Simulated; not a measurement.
# LaGe, a composed functional: a self-consistent calculation at fixed positions

Program: an electronic-structure code (development build), plane waves with its own PAW datasets. The cell is a known structure type with other elements put in, at an estimated volume. It was generated, and needn't be a real material.

## Input

Lengths are in Å, energies in eV and positions fractional. Keys for the starting density, mixing and convergence are left out.

```yaml
crystal:
  lattice:
    - [0.0, 2.916942, 2.916942]
    - [2.916942, 0.0, 2.916942]
    - [2.916942, 2.916942, 0.0]
  atoms:
    - { symbol: La, position: [0.5, 0.5, 0.5] }
    - { symbol: Ge, position: [0.0, 0.0, 0.0] }
kpoints:
  mp_grid: { grid: [5, 5, 5], shift: [0.0, 0.0, 0.0] }
magnetization:
  spin_polarized: false
scf:
  occupations: { method: cold, width: 0.0175 }
  lower_state_search: "off"
hamiltonian:
  pseudopotentials: { kind: paw }
  xc: { exchange: r2scan, correlation: pbe }
basis:
  ecutwfc: 500
```

## Result

- Free energy: -10567.2160 eV per cell, -5283.6080 eV per atom (its zero depends on the PAW datasets)
- Energy extrapolated to zero smearing: -10567.2157 eV per cell
- Valence electrons: 25
- k-points at the start of the run: 10
- Spin: not polarised

Electrons near each atom are the smooth valence density's integral over a sphere (radii in Å: La 1.40, Ge 1.40). The spheres may overlap, only waves up to 11 Å⁻¹ are summed, and the values aren't ionic charges.

| Atom | Electrons |
|---|---|
| La 1 | 8.39 |
| Ge 2 | 13.22 |

Long-wave Fourier components of the smooth valence density, as the integral over the cell of the density times exp(-iG·r), in electrons:

| h k l | d, Å | Re | Im |
|---|---|---|---|
| 0 0 1 | 3.368 | 5.59 | 0.00 |
| 0 1 0 | 3.368 | 5.59 | 0.00 |
| 1 0 0 | 3.368 | 5.59 | 0.00 |
| 1 1 1 | 3.368 | 5.59 | 0.00 |
| 0 1 1 | 2.917 | 13.3 | 0.00 |
| 1 0 1 | 2.917 | 13.3 | 0.00 |
| 1 1 0 | 2.917 | 13.3 | 0.00 |
| 0 1 -1 | 2.063 | 9.00 | 0.00 |
| 1 0 -1 | 2.063 | 9.00 | 0.00 |
| 1 1 2 | 2.063 | 9.00 | 0.00 |
| 1 -1 0 | 2.063 | 9.00 | 0.00 |
| 1 2 1 | 2.063 | 9.00 | 0.00 |
| 2 1 1 | 2.063 | 9.00 | 0.00 |
| 1 1 -1 | 1.759 | 5.74 | 0.00 |

This state isn't known to be the ground state.
